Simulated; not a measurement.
# Ni4Si2O8, LDA: a self-consistent calculation at fixed positions

Program: an electronic-structure code (development build), plane waves with its own PAW datasets. The cell matches entry 9000728 of the Crystallography Open Database, at 1.015 times its volume per atom.

## Input

Lengths are in Å, energies in eV and positions fractional. Keys for the starting density, mixing and convergence are left out.

```yaml
crystal:
  lattice:
    - [0.0, 4.04214638, 4.04214638]
    - [4.04214638, 0.0, 4.04214638]
    - [4.04214638, 4.04214638, 0.0]
  atoms:
    - { symbol: Ni, position: [0.5, 0.5, 0.5], spin: 2.0 }
    - { symbol: Ni, position: [0.0, 0.5, 0.5], spin: 2.0 }
    - { symbol: Ni, position: [0.5, 0.5, 0.0], spin: 2.0 }
    - { symbol: Ni, position: [0.5, 0.0, 0.5], spin: 2.0 }
    - { symbol: Si, position: [0.125, 0.125, 0.125] }
    - { symbol: Si, position: [0.875, 0.875, 0.875] }
    - { symbol: O, position: [0.2439, 0.2439, 0.2439] }
    - { symbol: O, position: [0.2317, 0.7561, 0.7561] }
    - { symbol: O, position: [0.2439, 0.2439, 0.7683] }
    - { symbol: O, position: [0.7561, 0.2317, 0.7561] }
    - { symbol: O, position: [0.7683, 0.2439, 0.2439] }
    - { symbol: O, position: [0.7561, 0.7561, 0.7561] }
    - { symbol: O, position: [0.2439, 0.7683, 0.2439] }
    - { symbol: O, position: [0.7561, 0.7561, 0.2317] }
kpoints:
  mp_grid: { grid: [4, 4, 4], shift: [0.0, 0.0, 0.0] }
magnetization:
  spin_polarized: true
scf:
  occupations: { method: fermi_dirac }
hamiltonian:
  pseudopotentials: { kind: paw }
  xc: lda
basis:
  ecutwfc: 420
```

## Result

- Free energy: -28753.6365 eV per cell, -2053.8312 eV per atom (its zero depends on the PAW datasets)
- Energy extrapolated to zero smearing: -28753.6108 eV per cell
- Valence electrons: 128
- k-points at the start of the run: 8
- Spin: collinear
- Total spin moment of the cell: about 8.0 μB

Electrons near each atom are the smooth valence density's integral over a sphere (radii in Å: Ni 1.38, Si 1.40, O 0.95). The spheres may overlap, only waves up to 11 Å⁻¹ are summed, and the values aren't ionic charges. The spin moments are the program's own, from other spheres that don't overlap.

| Atom | Electrons | Spin moment, μB |
|---|---|---|
| Ni 1 | 17.68 | 1.53 |
| Ni 2 | 17.68 | 1.53 |
| Ni 3 | 17.68 | 1.53 |
| Ni 4 | 17.68 | 1.53 |
| Si 5 | 6.56 | 0.01 |
| Si 6 | 6.56 | 0.01 |
| O 7 | 5.80 | 0.18 |
| O 8 | 5.80 | 0.18 |
| O 9 | 5.80 | 0.18 |
| O 10 | 5.80 | 0.18 |
| O 11 | 5.80 | 0.18 |
| O 12 | 5.80 | 0.18 |
| O 13 | 5.80 | 0.18 |
| O 14 | 5.80 | 0.18 |

Long-wave Fourier components of the smooth valence density, as its integral over the cell times exp(-iG·r), in electrons:

| h k l | d, Å | Re | Im |
|---|---|---|---|
| 0 0 1 | 4.668 | -25.9 | 0.00 |
| 0 1 0 | 4.668 | -25.9 | 0.00 |
| 1 0 0 | 4.668 | -25.9 | 0.00 |
| 1 1 1 | 4.668 | 25.9 | 0.00 |
| 1 2 1 | 2.858 | -1.73 | 0.00 |
| 2 1 1 | 2.858 | -1.73 | 0.00 |
| 0 1 -1 | 2.858 | 1.73 | 0.00 |
| 1 0 -1 | 2.858 | 1.73 | 0.00 |
| 1 1 2 | 2.858 | -1.73 | 0.00 |
| 1 -1 0 | 2.858 | 1.73 | 0.00 |
| 0 1 2 | 2.438 | -25.4 | 0.00 |
| 0 2 1 | 2.438 | -25.4 | 0.00 |
| 1 0 2 | 2.438 | -25.4 | 0.00 |
| 1 1 -1 | 2.438 | 25.4 | 0.00 |

This state isn't known to be the ground state.
